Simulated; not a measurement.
# Nb2Ru2, PBEsol: a self-consistent calculation at fixed positions

Program: an electronic-structure code (development build), plane waves with its own PAW datasets. The cell is strained, with displaced atoms. It was generated, and needn't be a real material.

## Input

Lengths are in Å, energies in eV and positions fractional. Keys for the starting density, mixing and convergence are left out.

```yaml
crystal:
  lattice:
    - [5.767562, -0.00011, -0.001112]
    - [-5.5e-05, 2.883198, -0.002273]
    - [-0.000627, -0.002561, 3.246675]
  atoms:
    - { symbol: Nb, position: [0.019739, 0.069758, 0.993373] }
    - { symbol: Nb, position: [0.497479, 0.009229, 0.913832] }
    - { symbol: Ru, position: [0.26462, 0.495941, 0.449993] }
    - { symbol: Ru, position: [0.766141, 0.46956, 0.505289] }
kpoints:
  mp_grid: { grid: [3, 6, 6], shift: [0.0, 0.5, 0.5] }
magnetization:
  spin_polarized: false
scf:
  occupations: { method: fermi_dirac }
  lower_state_search: "off"
hamiltonian:
  pseudopotentials: { kind: paw }
  xc: pbesol
basis:
  ecutwfc: 420
```

## Result

- Free energy: -20622.8922 eV per cell, -5155.7231 eV per atom (its zero depends on the PAW datasets)
- Energy extrapolated to zero smearing: -20622.8285 eV per cell
- Valence electrons: 58
- k-points at the start of the run: 54
- Spin: not polarised

Electrons near each atom are the smooth valence density's integral over a sphere (radii in Å: Nb 1.40, Ru 1.40). The spheres may overlap, only waves up to 11 Å⁻¹ are summed, and the values aren't ionic charges.

| Atom | Electrons |
|---|---|
| Nb 1 | 12.11 |
| Nb 2 | 12.10 |
| Ru 3 | 15.99 |
| Ru 4 | 15.80 |

Long-wave Fourier components of the smooth valence density, as its integral over the cell times exp(-iG·r), in electrons:

| h k l | d, Å | Re | Im |
|---|---|---|---|
| 1 0 0 | 5.768 | 0.05 | -1.51 |
| 0 0 1 | 3.247 | -6.45 | 1.31 |
| 2 0 0 | 2.884 | -5.48 | 2.21 |
| 0 1 0 | 2.883 | -6.07 | -5.24 |
| 1 0 -1 | 2.830 | 3.79 | 1.41 |
| 1 0 1 | 2.829 | -2.32 | -4.06 |
| 1 -1 0 | 2.579 | -1.69 | 1.65 |
| 1 1 0 | 2.579 | 0.43 | -2.76 |
| 0 1 -1 | 2.158 | 19.8 | -4.76 |
| 2 0 -1 | 2.156 | 19.9 | -7.48 |
| 2 0 1 | 2.156 | 20.5 | 0.77 |
| 0 1 1 | 2.154 | 20.2 | 3.51 |
| 2 -1 0 | 2.039 | 18.9 | -2.47 |
| 2 1 0 | 2.039 | 18.6 | -3.53 |

This state isn't known to be the ground state.
